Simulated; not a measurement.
# Cu4S6Sn2, a composed functional: a self-consistent calculation at fixed positions

Program: an electronic-structure code (development build), plane waves with its own PAW datasets. The cell is a crystal's, with a point defect. It was generated, and needn't be a real material.

## Input

Lengths are in Å, energies in eV and positions fractional. Keys for the starting density, mixing and convergence are left out.

```yaml
crystal:
  lattice:
    - [6.619428, 0.049238, 0.037489]
    - [3.267022, -5.89626, -0.027421]
    - [2.166167, -0.033938, -6.317037]
  atoms:
    - { symbol: Cu, position: [0.253393, 0.47207, 0.491033] }
    - { symbol: S, position: [0.717002, 0.514814, 0.005263] }
    - { symbol: Cu, position: [0.376929, 0.186796, 0.006742] }
    - { symbol: Cu, position: [0.555531, 0.812492, 0.526865] }
    - { symbol: S, position: [0.771292, 0.152593, 0.886626] }
    - { symbol: S, position: [0.934195, 0.852385, 0.379749] }
    - { symbol: S, position: [0.569389, 0.54857, 0.38831] }
    - { symbol: S, position: [0.113378, 0.49833, 0.880749] }
    - { symbol: S, position: [0.44811, 0.841473, 0.87371] }
    - { symbol: Cu, position: [0.266062, 0.190842, 0.384683] }
    - { symbol: Sn, position: [0.090968, 0.819577, 0.992832] }
    - { symbol: Sn, position: [0.922164, 0.178509, 0.499332] }
kpoints:
  mp_grid: { grid: [3, 3, 3], shift: [0.0, 0.0, 0.5] }
magnetization:
  spin_polarized: false
scf:
  occupations: { method: fermi_dirac }
  lower_state_search: "off"
hamiltonian:
  pseudopotentials: { kind: paw }
  xc: { exchange: r2scan, correlation: pbesol }
basis:
  ecutwfc: 500
```

## Result

- Free energy: -44086.4213 eV per cell, -3673.8684 eV per atom (its zero depends on the PAW datasets)
- Energy extrapolated to zero smearing: -44086.3031 eV per cell
- Valence electrons: 140
- k-points at the start of the run: 14
- Spin: not polarised

Electrons near each atom are the smooth valence density's integral over a sphere (radii in Å: Cu 1.40, S 1.32, Sn 1.40). The spheres may overlap, only waves up to 11 Å⁻¹ are summed, and the values aren't ionic charges.

| Atom | Electrons |
|---|---|
| Cu 1 | 18.67 |
| S 2 | 5.21 |
| Cu 3 | 18.56 |
| Cu 4 | 18.76 |
| S 5 | 5.45 |
| S 6 | 5.43 |
| S 7 | 5.46 |
| S 8 | 5.48 |
| S 9 | 5.52 |
| Cu 10 | 18.95 |
| Sn 11 | 12.43 |
| Sn 12 | 12.42 |

Long-wave Fourier components of the smooth valence density, as its integral over the cell times exp(-iG·r), in electrons:

| h k l | d, Å | Re | Im |
|---|---|---|---|
| 0 0 1 | 6.329 | -22.4 | -6.69 |
| 0 1 0 | 5.920 | 6.70 | -13.6 |
| 1 0 0 | 5.587 | -12.3 | -33.2 |
| 1 1 0 | 5.500 | -23.8 | 3.26 |
| 1 0 1 | 4.918 | -6.80 | 1.75 |
| 1 1 1 | 4.907 | 8.64 | 20.3 |
| 0 1 1 | 4.357 | -1.98 | -1.01 |
| 0 1 -1 | 4.290 | 20.6 | 0.55 |
| 1 0 -1 | 3.710 | 14.0 | 4.14 |
| 1 1 -1 | 3.663 | 7.26 | 5.47 |
| 1 -1 0 | 3.369 | 19.8 | 10.5 |
| 1 2 0 | 3.312 | 3.16 | 1.67 |
| 2 1 1 | 3.254 | -2.45 | -7.50 |
| 1 -1 1 | 3.191 | -27.1 | -69.8 |

This state isn't known to be the ground state.
